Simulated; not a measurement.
# Zr2Ta4, PBE: a self-consistent calculation at fixed positions

Program: an electronic-structure code (development build), plane waves with its own PAW datasets. The cell is a known structure type with other elements put in, then strained and with its atoms displaced. It was generated, and needn't be a real material.

## Input

Lengths are in Å, energies in eV and positions fractional. Keys for the starting density, mixing and convergence are left out.

```yaml
crystal:
  lattice:
    - [0.001634, 3.984997, 3.974135]
    - [3.979308, 0.001705, 3.974064]
    - [3.980316, 3.985934, 0.000697]
  atoms:
    - { symbol: Zr, position: [0.03835, 0.998885, 0.957633] }
    - { symbol: Zr, position: [0.232316, 0.271289, 0.284691] }
    - { symbol: Ta, position: [0.660876, 0.602221, 0.606594] }
    - { symbol: Ta, position: [0.139697, 0.680263, 0.574136] }
    - { symbol: Ta, position: [0.644059, 0.669034, 0.102995] }
    - { symbol: Ta, position: [0.624657, 0.104664, 0.613385] }
kpoints:
  mp_grid: { grid: [4, 4, 4], shift: [0.0, 0.5, 0.5] }
magnetization:
  spin_polarized: false
scf:
  occupations: { method: fermi_dirac }
  lower_state_search: "off"
hamiltonian:
  pseudopotentials: { kind: paw }
  xc: pbe
basis:
  ecutwfc: 420
```

## Result

- Free energy: -48095.6134 eV per cell, -8015.9356 eV per atom (its zero depends on the PAW datasets)
- Energy extrapolated to zero smearing: -48095.4633 eV per cell
- Valence electrons: 76
- k-points at the start of the run: 32
- Spin: not polarised

Electrons near each atom are the smooth valence density's integral over a sphere (radii in Å: Zr 1.40, Ta 1.40). The spheres may overlap, only waves up to 11 Å⁻¹ are summed, and the values aren't ionic charges.

| Atom | Electrons |
|---|---|
| Zr 1 | 9.94 |
| Zr 2 | 9.96 |
| Ta 3 | 11.36 |
| Ta 4 | 11.36 |
| Ta 5 | 11.36 |
| Ta 6 | 11.40 |

Long-wave Fourier components of the smooth valence density, as its integral over the cell times exp(-iG·r), in electrons:

| h k l | d, Å | Re | Im |
|---|---|---|---|
| 1 1 1 | 4.596 | -3.80 | -3.02 |
| 0 0 1 | 4.595 | -9.19 | 4.53 |
| 1 0 0 | 4.594 | -2.27 | 4.34 |
| 0 1 0 | 4.594 | -1.26 | 8.42 |
| 1 0 1 | 3.985 | -2.41 | 0.88 |
| 0 1 1 | 3.979 | 1.65 | 4.86 |
| 1 1 0 | 3.974 | -1.74 | -1.83 |
| 1 1 2 | 2.817 | 9.88 | 1.86 |
| 1 -1 0 | 2.815 | 10.3 | -1.97 |
| 2 1 1 | 2.814 | 10.4 | -0.41 |
| 0 1 -1 | 2.813 | 9.91 | -2.46 |
| 1 2 1 | 2.812 | 9.42 | -10.6 |
| 1 0 -1 | 2.812 | 10.2 | 0.59 |
| 2 1 2 | 2.402 | 7.98 | -12.1 |

This state isn't known to be the ground state.
